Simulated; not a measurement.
# Ir2LiO6Ag3, RPBE: a self-consistent calculation at fixed positions

Program: an electronic-structure code (development build), plane waves with its own PAW datasets. The cell is strained, with displaced atoms. It was generated, and needn't be a real material.

## Input

Lengths are in Å, energies in eV and positions fractional. Keys for the starting density, mixing and convergence are left out.

```yaml
crystal:
  lattice:
    - [2.707448, 4.527902, -0.01915]
    - [2.555368, -4.440034, -0.050545]
    - [1.873811, 0.008468, -6.396465]
  atoms:
    - { symbol: Ir, position: [0.320306, 0.658828, 0.996387] }
    - { symbol: Ir, position: [0.639061, 0.294047, 0.028848] }
    - { symbol: Li, position: [0.015962, 0.040295, 0.029974] }
    - { symbol: O, position: [0.422106, 0.43074, 0.795449] }
    - { symbol: O, position: [0.644321, 0.59024, 0.21007] }
    - { symbol: O, position: [0.74874, 0.091674, 0.833569] }
    - { symbol: O, position: [0.953896, 0.340791, 0.169901] }
    - { symbol: O, position: [0.244428, 0.933674, 0.186826] }
    - { symbol: O, position: [0.046492, 0.710858, 0.858693] }
    - { symbol: Ag, position: [0.791095, 0.164845, 0.520327] }
    - { symbol: Ag, position: [0.144057, 0.802975, 0.503228] }
    - { symbol: Ag, position: [0.508266, 0.543293, 0.487632] }
kpoints:
  mp_grid: { grid: [4, 4, 3], shift: [0.5, 0.0, 0.0] }
magnetization:
  spin_polarized: false
scf:
  occupations: { method: fermi_dirac, width: 0.0564 }
  lower_state_search: "off"
hamiltonian:
  pseudopotentials: { kind: paw }
  xc: rpbe
basis:
  ecutwfc: 420
```

## Result

- Free energy: -50303.3958 eV per cell, -4191.9497 eV per atom (its zero depends on the PAW datasets)
- Energy extrapolated to zero smearing: -50303.3557 eV per cell
- Valence electrons: 130
- k-points at the start of the run: 24
- Spin: not polarised

Electrons near each atom are the smooth valence density's integral over a sphere (radii in Å: Ir 1.40, Li 1.40, O 0.95, Ag 1.40). The spheres may overlap, only waves up to 11 Å⁻¹ are summed, and the values aren't ionic charges.

| Atom | Electrons |
|---|---|
| Ir 1 | 16.33 |
| Ir 2 | 16.33 |
| Li 3 | 3.49 |
| O 4 | 5.63 |
| O 5 | 5.71 |
| O 6 | 5.68 |
| O 7 | 5.79 |
| O 8 | 5.71 |
| O 9 | 5.66 |
| Ag 10 | 18.11 |
| Ag 11 | 18.11 |
| Ag 12 | 18.62 |

Long-wave Fourier components of the smooth valence density, as its integral over the cell times exp(-iG·r), in electrons:

| h k l | d, Å | Re | Im |
|---|---|---|---|
| 0 0 1 | 6.371 | -5.08 | -2.51 |
| 1 -1 0 | 4.482 | -17.3 | -1.01 |
| 1 0 0 | 4.451 | -11.1 | 3.26 |
| 0 1 0 | 4.323 | -14.2 | 3.92 |
| 1 0 1 | 4.188 | -5.85 | -3.96 |
| 0 1 1 | 4.098 | -5.84 | -3.85 |
| 1 -1 -1 | 3.679 | -3.25 | -0.61 |
| 1 -1 1 | 3.653 | -15.6 | -2.63 |
| 1 0 -1 | 3.276 | -4.30 | -4.80 |
| 0 1 -1 | 3.215 | -6.07 | -8.32 |
| 0 0 2 | 3.186 | 43.9 | -4.14 |
| 1 0 2 | 2.977 | -3.65 | -2.29 |
| 0 1 2 | 2.951 | -12.6 | 1.55 |
| 1 1 1 | 2.616 | -32.1 | 4.21 |

This state isn't known to be the ground state.
